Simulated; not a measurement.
# TaO5H5, PBEsol: a self-consistent calculation at fixed positions

Program: an electronic-structure code (development build), plane waves with its own PAW datasets. The system is an isolated atom, molecule or cluster in a periodic box.

## Input

Lengths are in Å, energies in eV and positions fractional. Keys for the starting density, mixing and convergence are left out.

```yaml
crystal:
  lattice:
    - [11.835454, 0.0, 0.0]
    - [0.0, 11.803914, 0.0]
    - [0.0, 0.0, 12.104779]
  atoms:
    - { symbol: Ta, position: [0.493224626, 0.539918585, 0.500876544] }
    - { symbol: O, position: [0.378866659, 0.407460722, 0.539874422] }
    - { symbol: H, position: [0.416382105, 0.338495934, 0.571663108] }
    - { symbol: O, position: [0.566305774, 0.549306113, 0.339590395] }
    - { symbol: H, position: [0.633613455, 0.509238577, 0.330082617] }
    - { symbol: O, position: [0.553333533, 0.661504066, 0.626858289] }
    - { symbol: H, position: [0.611667883, 0.636123088, 0.669917383] }
    - { symbol: O, position: [0.633609229, 0.430919808, 0.541689613] }
    - { symbol: H, position: [0.662406108, 0.386660143, 0.484531252] }
    - { symbol: O, position: [0.360102316, 0.647414265, 0.458565605] }
    - { symbol: H, position: [0.337593892, 0.642596009, 0.373368315] }
kpoints:
  mp_grid: { grid: [1, 1, 1], shift: [0.0, 0.0, 0.0] }
magnetization:
  spin_polarized: false
scf:
  occupations: { method: gaussian, width: 0.0776 }
  lower_state_search: "off"
hamiltonian:
  pseudopotentials: { kind: paw }
  xc: pbesol
total_charge: -1
basis:
  ecutwfc: 420
```

## Result

- Free energy: -12690.5558 eV per cell, -1153.6869 eV per atom (its zero depends on the PAW datasets)
- Energy extrapolated to zero smearing: -12690.5263 eV per cell
- Valence electrons: 49
- k-points at the start of the run: 1
- Spin: not polarised

Electrons near each atom are the smooth valence density's integral over a sphere (radii in Å: Ta 1.40, O 0.95, H 0.66). The spheres may overlap, only waves up to 11 Å⁻¹ are summed, and the values aren't ionic charges.

| Atom | Electrons |
|---|---|
| Ta 1 | 11.02 |
| O 2 | 5.74 |
| H 3 | 0.96 |
| O 4 | 5.80 |
| H 5 | 1.15 |
| O 6 | 5.80 |
| H 7 | 1.20 |
| O 8 | 5.81 |
| H 9 | 1.15 |
| O 10 | 5.69 |
| H 11 | 0.83 |

Long-wave Fourier components of the smooth valence density, as its integral over the cell times exp(-iG·r), in electrons:

| h k l | d, Å | Re | Im |
|---|---|---|---|
| 0 0 1 | 12.105 | -40.7 | 0.54 |
| 1 0 0 | 11.835 | -38.9 | 0.37 |
| 0 1 0 | 11.804 | -38.3 | 9.18 |
| 1 0 1 | 8.463 | 31.2 | 0.97 |
| 1 0 -1 | 8.463 | 33.0 | 2.24 |
| 0 1 1 | 8.451 | 32.9 | -4.82 |
| 0 1 -1 | 8.451 | 31.3 | -7.30 |
| 1 1 0 | 8.358 | 32.1 | -9.93 |
| 1 -1 0 | 8.358 | 29.6 | 6.82 |
| 1 1 1 | 6.878 | -27.8 | 2.00 |
| 1 1 -1 | 6.878 | -27.4 | 8.99 |
| 1 -1 1 | 6.878 | -24.1 | -4.56 |
| 1 -1 -1 | 6.878 | -23.1 | -6.89 |
| 0 0 2 | 6.052 | 23.3 | -3.33 |

This state isn't known to be the ground state.
